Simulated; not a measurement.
# Si2Dy2Al3, a composed functional: a self-consistent calculation at fixed positions

Program: an electronic-structure code (development build), plane waves with its own PAW datasets. The cell matches entry 1526744 of the Crystallography Open Database, at 1.010 times its volume per atom.

## Input

Lengths are in Å, energies in eV and positions fractional. Keys for the starting density, mixing and convergence are left out.

```yaml
crystal:
  lattice:
    - [5.08886505, 2.02069681, 0.0]
    - [5.08886505, -2.02069681, 0.0]
    - [1.26421976, 0.0, -6.47970444]
  atoms:
    - { symbol: Si, position: [0.0934, 0.0934, 0.3604] }
    - { symbol: Si, position: [0.9066, 0.9066, 0.6396] }
    - { symbol: Dy, position: [0.61948, 0.61948, 0.67799] }
    - { symbol: Dy, position: [0.38052, 0.38052, 0.32201] }
    - { symbol: Al, position: [0.0, 0.0, 0.0] }
    - { symbol: Al, position: [0.3055, 0.3055, 0.8662] }
    - { symbol: Al, position: [0.6945, 0.6945, 0.1338] }
kpoints:
  mp_grid: { grid: [5, 5, 3], shift: [0.5, 0.5, 0.0] }
magnetization:
  spin_polarized: false
scf:
  occupations: { method: fermi_dirac }
  lower_state_search: "off"
hamiltonian:
  pseudopotentials: { kind: paw }
  xc: { exchange: slater, correlation: pbe }
basis:
  ecutwfc: 420
```

## Result

- Free energy: -23315.3823 eV per cell, -3330.7689 eV per atom (its zero depends on the PAW datasets)
- Energy extrapolated to zero smearing: -23314.6244 eV per cell
- Valence electrons: 57
- k-points at the start of the run: 24
- Spin: not polarised

Electrons near each atom are the smooth valence density's integral over a sphere (radii in Å: Si 1.40, Dy 1.40, Al 1.40). The spheres may overlap, only waves up to 11 Å⁻¹ are summed, and the values aren't ionic charges.

| Atom | Electrons |
|---|---|
| Si 1 | 3.45 |
| Si 2 | 3.45 |
| Dy 3 | 18.00 |
| Dy 4 | 18.00 |
| Al 5 | 2.05 |
| Al 6 | 2.08 |
| Al 7 | 2.08 |

Long-wave Fourier components of the smooth valence density, as its integral over the cell times exp(-iG·r), in electrons:

| h k l | d, Å | Re | Im |
|---|---|---|---|
| 0 0 1 | 6.480 | -14.5 | 0.00 |
| 1 1 0 | 4.995 | 3.37 | 0.00 |
| 1 1 1 | 4.382 | 21.7 | 0.00 |
| 0 1 0 | 3.746 | -18.0 | 0.00 |
| 1 0 0 | 3.746 | -18.0 | 0.00 |
| 1 1 -1 | 3.634 | -24.1 | 0.00 |
| 0 1 1 | 3.349 | -9.27 | 0.00 |
| 1 0 1 | 3.349 | -9.27 | 0.00 |
| 0 0 2 | 3.240 | -16.4 | 0.00 |
| 0 1 -1 | 3.147 | 23.5 | 0.00 |
| 1 0 -1 | 3.147 | 23.5 | 0.00 |
| 1 1 2 | 2.992 | -19.1 | 0.00 |
| 1 2 0 | 2.570 | 14.2 | 0.00 |
| 2 1 0 | 2.570 | 14.2 | 0.00 |

This state isn't known to be the ground state.
